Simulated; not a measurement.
# Si4Ni2, a composed functional: a self-consistent calculation at fixed positions

Program: an electronic-structure code (development build), plane waves with its own PAW datasets. The cell is a known structure type with other elements put in, at an estimated volume. It was generated, and needn't be a real material.

## Input

Lengths are in Å, energies in eV and positions fractional. Keys for the starting density, mixing and convergence are left out.

```yaml
crystal:
  lattice:
    - [5.38339, 0.0, 0.0]
    - [0.0, 3.320433, 0.0]
    - [0.0, 0.0, 4.688011]
  atoms:
    - { symbol: Si, position: [0.059, 0.25, 0.639] }
    - { symbol: Si, position: [0.441, 0.25, 0.639] }
    - { symbol: Si, position: [0.559, 0.75, 0.361] }
    - { symbol: Si, position: [0.941, 0.75, 0.361] }
    - { symbol: Ni, position: [0.25, 0.25, 0.1508], spin: 2.0 }
    - { symbol: Ni, position: [0.75, 0.75, 0.8492], spin: 2.0 }
kpoints:
  mp_grid: { grid: [4, 5, 4], shift: [0, 0, 0] }
magnetization:
  spin_polarized: true
scf:
  occupations: { method: fermi_dirac }
hamiltonian:
  pseudopotentials: { kind: paw }
  xc: { exchange: pbesol, correlation: pbesol, exx: { coeff: 0.384 } }
basis:
  ecutwfc: 420
```

## Result

- Free energy: -14147.8320 eV per cell, -2357.9720 eV per atom (its zero depends on the PAW datasets)
- Energy extrapolated to zero smearing: -14147.8307 eV per cell
- Valence electrons: 52
- k-points at the start of the run: 27
- Spin: collinear
- Total spin moment of the cell: about 1.8 μB

Electrons near each atom are the smooth valence density's integral over a sphere (radii in Å: Si 1.40, Ni 1.38). The spheres may overlap, only waves up to 11 Å⁻¹ are summed, and the values aren't ionic charges. The spin moments are the program's own, from other spheres that don't overlap.

| Atom | Electrons | Spin moment, μB |
|---|---|---|
| Si 1 | 4.19 | -0.01 |
| Si 2 | 4.19 | -0.01 |
| Si 3 | 4.14 | 0.02 |
| Si 4 | 4.14 | 0.02 |
| Ni 5 | 17.61 | 0.97 |
| Ni 6 | 17.62 | 0.86 |

Long-wave Fourier components of the smooth valence density, as its integral over the cell times exp(-iG·r), in electrons:

| h k l | d, Å | Re | Im |
|---|---|---|---|
| 0 0 1 | 4.688 | 12.3 | 0.02 |
| 1 0 1 | 3.535 | -22.0 | 0.00 |
| 1 0 -1 | 3.535 | 22.0 | 0.00 |
| 1 1 0 | 2.826 | -27.9 | 0.00 |
| 1 -1 0 | 2.826 | 27.9 | 0.00 |
| 0 1 1 | 2.710 | -18.7 | 0.00 |
| 0 1 -1 | 2.710 | 18.7 | 0.00 |
| 2 0 0 | 2.692 | -23.5 | 0.00 |
| 1 1 1 | 2.420 | -13.5 | -0.02 |
| 1 1 -1 | 2.420 | -13.5 | 0.02 |
| 1 -1 1 | 2.420 | 13.5 | 0.02 |
| 1 -1 -1 | 2.420 | 13.5 | -0.02 |
| 0 0 2 | 2.344 | -7.50 | -0.10 |
| 2 0 1 | 2.334 | -14.5 | -0.01 |

This state isn't known to be the ground state.
